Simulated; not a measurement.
# Ta2Se4Sn2, a composed functional: a self-consistent calculation at fixed positions

Program: an electronic-structure code (development build), plane waves with its own PAW datasets. The cell is a known structure type with other elements put in, at an estimated volume. It was generated, and needn't be a real material.

## Input

Lengths are in Å, energies in eV and positions fractional. Keys for the starting density, mixing and convergence are left out.

```yaml
crystal:
  lattice:
    - [1.730085, 2.996591, 0.0]
    - [-1.730085, 2.996591, 0.0]
    - [0.0, 0.0, 18.249183]
  atoms:
    - { symbol: Ta, position: [0.3333, 0.3334, 0.25] }
    - { symbol: Ta, position: [0.6666, 0.6667, 0.75] }
    - { symbol: Se, position: [0.0, 0.0, 0.1606] }
    - { symbol: Se, position: [0.0, 0.0, 0.6606] }
    - { symbol: Se, position: [0.0, 0.0, 0.3394] }
    - { symbol: Se, position: [0.0, 0.0, 0.8394] }
    - { symbol: Sn, position: [0.0, 0.0, 0.0] }
    - { symbol: Sn, position: [0.0, 0.0, 0.5] }
kpoints:
  mp_grid: { grid: [6, 6, 1], shift: [0.0, 0.0, 0.0] }
magnetization:
  spin_polarized: false
scf:
  occupations: { method: fermi_dirac }
  lower_state_search: "off"
hamiltonian:
  pseudopotentials: { kind: paw }
  xc: { exchange: { pbe: 0.69, rpw86: 0.31 }, correlation: pbe }
basis:
  ecutwfc: 420
```

## Result

- Free energy: -53911.1204 eV per cell, -6738.8900 eV per atom (its zero depends on the PAW datasets)
- Energy extrapolated to zero smearing: -53911.0711 eV per cell
- Valence electrons: 118
- k-points at the start of the run: 13
- Spin: not polarised

Electrons near each atom are the smooth valence density's integral over a sphere (radii in Å: Ta 1.40, Se 1.40, Sn 1.40). The spheres may overlap, only waves up to 11 Å⁻¹ are summed, and the values aren't ionic charges.

| Atom | Electrons |
|---|---|
| Ta 1 | 11.33 |
| Ta 2 | 11.33 |
| Se 3 | 15.22 |
| Se 4 | 15.22 |
| Se 5 | 15.22 |
| Se 6 | 15.22 |
| Sn 7 | 12.04 |
| Sn 8 | 12.04 |

Long-wave Fourier components of the smooth valence density, as the integral over the cell of the density times exp(-iG·r), in electrons:

| h k l | d, Å | Re | Im |
|---|---|---|---|
| 0 0 2 | 9.125 | -24.2 | 0.00 |
| 0 0 4 | 4.562 | 6.83 | 0.00 |
| 0 0 6 | 3.042 | 46.2 | 0.00 |
| 1 0 0 | 2.997 | 53.1 | 0.00 |
| 0 1 0 | 2.997 | 53.1 | 0.00 |
| 1 1 0 | 2.997 | 53.1 | 0.00 |
| 1 0 1 | 2.957 | -11.1 | 0.00 |
| 1 0 -1 | 2.957 | 11.1 | 0.00 |
| 0 1 1 | 2.957 | -11.1 | 0.00 |
| 0 1 -1 | 2.957 | 11.1 | 0.00 |
| 1 1 1 | 2.957 | 11.1 | 0.00 |
| 1 1 -1 | 2.957 | -11.1 | 0.00 |
| 1 0 2 | 2.847 | 3.37 | 0.00 |
| 1 0 -2 | 2.847 | 3.37 | 0.00 |

This state isn't known to be the ground state.
